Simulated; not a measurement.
# Hg4Br4S4Cu4, PBE: a self-consistent calculation at fixed positions

Program: an electronic-structure code (development build), plane waves with its own PAW datasets. The cell is a slab in vacuum. It was generated, and needn't be a real material.

## Input

Lengths are in Å, energies in eV and positions fractional. Keys for the starting density, mixing and convergence are left out.

```yaml
crystal:
  lattice:
    - [9.876893, 0.0, 0.0]
    - [0.020653, -4.087436, 0.0]
    - [0.0, 0.0, 18.395164]
  atoms:
    - { symbol: Hg, position: [0.264353, 0.493983, 0.434829], spin: 0.0 }
    - { symbol: Hg, position: [0.755034, 0.50074, 0.213141], spin: 0.0 }
    - { symbol: Br, position: [0.256556, 0.014814, 0.310536], spin: 0.0 }
    - { symbol: Br, position: [0.761602, 0.998641, 0.333619], spin: 0.0 }
    - { symbol: Hg, position: [0.501367, 0.504124, 0.073507], spin: 0.0 }
    - { symbol: Hg, position: [0.003974, 0.507067, 0.074459], spin: 0.0 }
    - { symbol: S, position: [0.490017, 0.507586, 0.443852], spin: 0.0 }
    - { symbol: S, position: [0.516359, 0.501445, 0.201291], spin: 0.0 }
    - { symbol: S, position: [0.990271, 0.494443, 0.201449], spin: 0.0 }
    - { symbol: S, position: [0.023348, 0.508062, 0.444173], spin: 0.0 }
    - { symbol: Br, position: [0.256303, 0.99794, 0.091287], spin: 0.0 }
    - { symbol: Br, position: [0.749784, 0.002789, 0.055569], spin: 0.0 }
    - { symbol: Cu, position: [0.585983, 0.98759, 0.425184], spin: 1.0 }
    - { symbol: Cu, position: [0.427125, 0.002731, 0.219621], spin: -1.0 }
    - { symbol: Cu, position: [0.079262, 0.004696, 0.220463], spin: -1.0 }
    - { symbol: Cu, position: [0.931149, 0.997442, 0.423695], spin: -1.0 }
kpoints:
  mp_grid: { grid: [2, 5, 1], shift: [0.5, 0.5, 0.0] }
magnetization:
  spin_polarized: true
scf:
  occupations: { method: methfessel_paxton, width: 0.0919 }
hamiltonian:
  pseudopotentials: { kind: paw }
  xc: pbe
basis:
  ecutwfc: 420
```

## Result

- Free energy: -96496.5072 eV per cell, -6031.0317 eV per atom (its zero depends on the PAW datasets)
- Energy extrapolated to zero smearing: -96496.5067 eV per cell
- Valence electrons: 208
- k-points at the start of the run: 5
- Spin: collinear

Electrons near each atom are the smooth valence density's integral over a sphere (radii in Å: Hg 1.40, Br 1.40, S 1.32, Cu 1.40). The spheres may overlap, only waves up to 11 Å⁻¹ are summed, and the values aren't ionic charges. The spin moments are the program's own, from other spheres that don't overlap.

| Atom | Electrons | Spin moment, μB |
|---|---|---|
| Hg 1 | 18.71 | -0.02 |
| Hg 2 | 18.66 | 0.00 |
| Br 3 | 6.16 | 0.00 |
| Br 4 | 6.14 | -0.04 |
| Hg 5 | 18.49 | 0.00 |
| Hg 6 | 18.50 | 0.00 |
| S 7 | 5.49 | -0.09 |
| S 8 | 5.53 | 0.00 |
| S 9 | 5.56 | 0.00 |
| S 10 | 5.37 | -0.12 |
| Br 11 | 5.97 | 0.00 |
| Br 12 | 5.96 | 0.00 |
| Cu 13 | 18.47 | -0.17 |
| Cu 14 | 18.61 | 0.00 |
| Cu 15 | 18.57 | 0.00 |
| Cu 16 | 18.52 | -0.19 |

Long-wave Fourier components of the smooth valence density, as its integral over the cell times exp(-iG·r), in electrons:

| h k l | d, Å | Re | Im |
|---|---|---|---|
| 0 0 1 | 18.395 | -6.12 | -132 |
| 1 0 0 | 9.877 | -0.62 | -0.25 |
| 0 0 2 | 9.198 | 4.95 | -7.69 |
| 1 0 1 | 8.702 | 1.06 | 3.79 |
| 1 0 -1 | 8.702 | -0.21 | 4.27 |
| 1 0 2 | 6.731 | -1.57 | -1.42 |
| 1 0 -2 | 6.731 | -1.28 | -1.42 |
| 0 0 3 | 6.132 | -34.8 | -53.6 |
| 1 0 3 | 5.209 | 1.35 | 5.58 |
| 1 0 -3 | 5.209 | 0.14 | 3.75 |
| 2 0 0 | 4.938 | 36.2 | 0.48 |
| 2 0 1 | 4.769 | 17.3 | -19.3 |
| 2 0 -1 | 4.769 | 15.9 | 16.8 |
| 0 0 4 | 4.599 | 12.6 | 51.3 |

This state isn't known to be the ground state.
